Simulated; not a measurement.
# S6P2Tl2, a composed functional: a self-consistent calculation at fixed positions

Program: an electronic-structure code (development build), plane waves with its own PAW datasets. The cell is a crystal's, with a point defect. It was generated, and needn't be a real material.

## Input

Lengths are in Å, energies in eV and positions fractional. Keys for the starting density, mixing and convergence are left out.

```yaml
crystal:
  lattice:
    - [-0.041493, 7.151177, -0.242021]
    - [4.100705, -3.757822, 4.497333]
    - [3.945412, 3.710068, -4.397249]
  atoms:
    - { symbol: S, position: [0.486258, 0.308547, 0.309742] }
    - { symbol: S, position: [0.514173, 0.707547, 0.693224] }
    - { symbol: P, position: [0.338456, 0.340287, 0.663649] }
    - { symbol: P, position: [0.670888, 0.664895, 0.33603] }
    - { symbol: S, position: [0.987866, 0.727512, 0.733087] }
    - { symbol: Tl, position: [0.001352, 0.264942, 0.271527] }
    - { symbol: S, position: [0.479877, 0.219613, 0.756263] }
    - { symbol: S, position: [0.982046, 0.236901, 0.781219] }
    - { symbol: Tl, position: [0.533296, 0.787103, 0.231722] }
    - { symbol: S, position: [0.016588, 0.779184, 0.225787] }
kpoints:
  mp_grid: { grid: [4, 3, 3], shift: [0.0, 0.5, 0.0] }
magnetization:
  spin_polarized: false
scf:
  occupations: { method: fermi_dirac }
  lower_state_search: "off"
hamiltonian:
  pseudopotentials: { kind: paw }
  xc: { exchange: { rpbe: 0.16, slater: 0.84 }, correlation: lda }
basis:
  ecutwfc: 420
```

## Result

- Free energy: -29155.3908 eV per cell, -2915.5391 eV per atom (its zero depends on the PAW datasets)
- Energy extrapolated to zero smearing: -29155.2938 eV per cell
- Valence electrons: 72
- k-points at the start of the run: 19
- Spin: not polarised

Electrons near each atom are the smooth valence density's integral over a sphere (radii in Å: S 1.32, P 1.39, Tl 1.40). The spheres may overlap, only waves up to 11 Å⁻¹ are summed, and the values aren't ionic charges.

| Atom | Electrons |
|---|---|
| S 1 | 5.53 |
| S 2 | 5.44 |
| P 3 | 5.56 |
| P 4 | 6.00 |
| S 5 | 4.84 |
| Tl 6 | 11.13 |
| S 7 | 5.25 |
| S 8 | 5.42 |
| Tl 9 | 11.51 |
| S 10 | 5.50 |

Long-wave Fourier components of the smooth valence density, as the integral over the cell of the density times exp(-iG·r), in electrons:

| h k l | d, Å | Re | Im |
|---|---|---|---|
| 0 1 0 | 5.960 | -3.92 | 0.10 |
| 0 0 1 | 5.814 | -6.09 | -11.4 |
| 1 -1 1 | 5.701 | 7.84 | 0.02 |
| 1 -1 0 | 5.366 | 9.12 | 11.3 |
| 1 0 0 | 5.321 | -2.92 | 1.99 |
| 1 0 1 | 5.311 | 9.16 | -0.10 |
| 0 1 -1 | 4.317 | -1.68 | 2.69 |
| 0 1 1 | 4.022 | 7.41 | 0.25 |
| 2 -1 1 | 3.569 | 4.09 | 0.18 |
| 1 -2 1 | 3.484 | 1.33 | 0.68 |
| 1 -1 2 | 3.410 | -1.67 | -8.84 |
| 1 -2 0 | 3.325 | -3.79 | 0.21 |
| 1 1 0 | 3.293 | -4.77 | -8.78 |
| 1 0 -1 | 3.255 | -1.64 | 0.30 |

This state isn't known to be the ground state.
